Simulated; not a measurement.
# ScHg2O8K3, a composed functional: a self-consistent calculation at fixed positions

Program: an electronic-structure code (development build), plane waves with its own PAW datasets. The cell is a known structure type with other elements put in, at an estimated volume, with no exact symmetry. It was generated, and needn't be a real material.

## Input

Lengths are in Å, energies in eV and positions fractional. Keys for the starting density, mixing and convergence are left out.

```yaml
crystal:
  lattice:
    - [6.22401656, 0.10915956, 0.22022349]
    - [-3.01747327, 5.1089063, -0.0447258]
    - [0.28558963, 0.09791108, 8.1224002]
  atoms:
    - { symbol: Sc, position: [0.006572, 0.001754, 0.506327] }
    - { symbol: Hg, position: [0.670424, 0.336442, 0.754673] }
    - { symbol: Hg, position: [0.332737, 0.671366, 0.25845] }
    - { symbol: O, position: [0.658177, 0.325566, 0.974269] }
    - { symbol: O, position: [0.336059, 0.662795, 0.034889] }
    - { symbol: O, position: [0.354307, 0.175615, 0.664369] }
    - { symbol: O, position: [0.83184, 0.178355, 0.658897] }
    - { symbol: O, position: [0.8271, 0.652601, 0.655471] }
    - { symbol: O, position: [0.171251, 0.333335, 0.336771] }
    - { symbol: O, position: [0.167389, 0.813684, 0.324599] }
    - { symbol: O, position: [0.655806, 0.827552, 0.332214] }
    - { symbol: K, position: [0.664703, 0.328649, 0.307781] }
    - { symbol: K, position: [0.327842, 0.668923, 0.688331] }
    - { symbol: K, position: [0.012632, 0.010336, 0.005469] }
kpoints:
  mp_grid: { grid: [4, 4, 3], shift: [0.5, 0.5, 0.5] }
magnetization:
  spin_polarized: false
scf:
  occupations: { method: fermi_dirac, width: 0.0785 }
  lower_state_search: "off"
hamiltonian:
  pseudopotentials: { kind: paw }
  xc:
    exchange: { pbe: { weight: 1.0, kappa: 0.651, mu: 0.2168 } }
    correlation: { pbe: { weight: 1.0, beta: 0.069 } }
basis:
  ecutwfc: 420
```

## Result

- Free energy: -38854.4387 eV per cell, -2775.3171 eV per atom (its zero depends on the PAW datasets)
- Energy extrapolated to zero smearing: -38854.2805 eV per cell
- Valence electrons: 126
- k-points at the start of the run: 24
- Spin: not polarised

Electrons near each atom are the smooth valence density's integral over a sphere (radii in Å: Sc 1.40, Hg 1.40, O 0.95, K 1.40). The spheres may overlap, only waves up to 11 Å⁻¹ are summed, and the values aren't ionic charges.

| Atom | Electrons |
|---|---|
| Sc 1 | 9.49 |
| Hg 2 | 20.11 |
| Hg 3 | 20.32 |
| O 4 | 5.63 |
| O 5 | 5.59 |
| O 6 | 5.60 |
| O 7 | 5.70 |
| O 8 | 5.71 |
| O 9 | 5.67 |
| O 10 | 5.85 |
| O 11 | 5.59 |
| K 12 | 7.82 |
| K 13 | 7.81 |
| K 14 | 7.77 |

Long-wave Fourier components of the smooth valence density, as its integral over the cell times exp(-iG·r), in electrons:

| h k l | d, Å | Re | Im |
|---|---|---|---|
| 0 0 1 | 8.106 | -14.7 | -0.76 |
| 1 0 0 | 5.404 | -9.23 | -0.77 |
| 1 -1 0 | 5.241 | -10.2 | -0.78 |
| 0 1 0 | 5.160 | -9.21 | -0.69 |
| 1 0 1 | 4.655 | -33.8 | 0.70 |
| 1 -1 1 | 4.499 | 20.8 | -0.84 |
| 0 1 1 | 4.399 | 21.3 | -2.01 |
| 1 0 -1 | 4.353 | 19.7 | 0.10 |
| 1 -1 -1 | 4.309 | -32.2 | -1.19 |
| 0 1 -1 | 4.309 | -32.4 | -0.64 |
| 0 0 2 | 4.053 | -30.0 | -0.30 |
| 1 0 2 | 3.362 | 21.8 | -1.90 |
| 1 -1 2 | 3.282 | 24.8 | -0.85 |
| 0 1 2 | 3.223 | 23.6 | -2.73 |

This state isn't known to be the ground state.
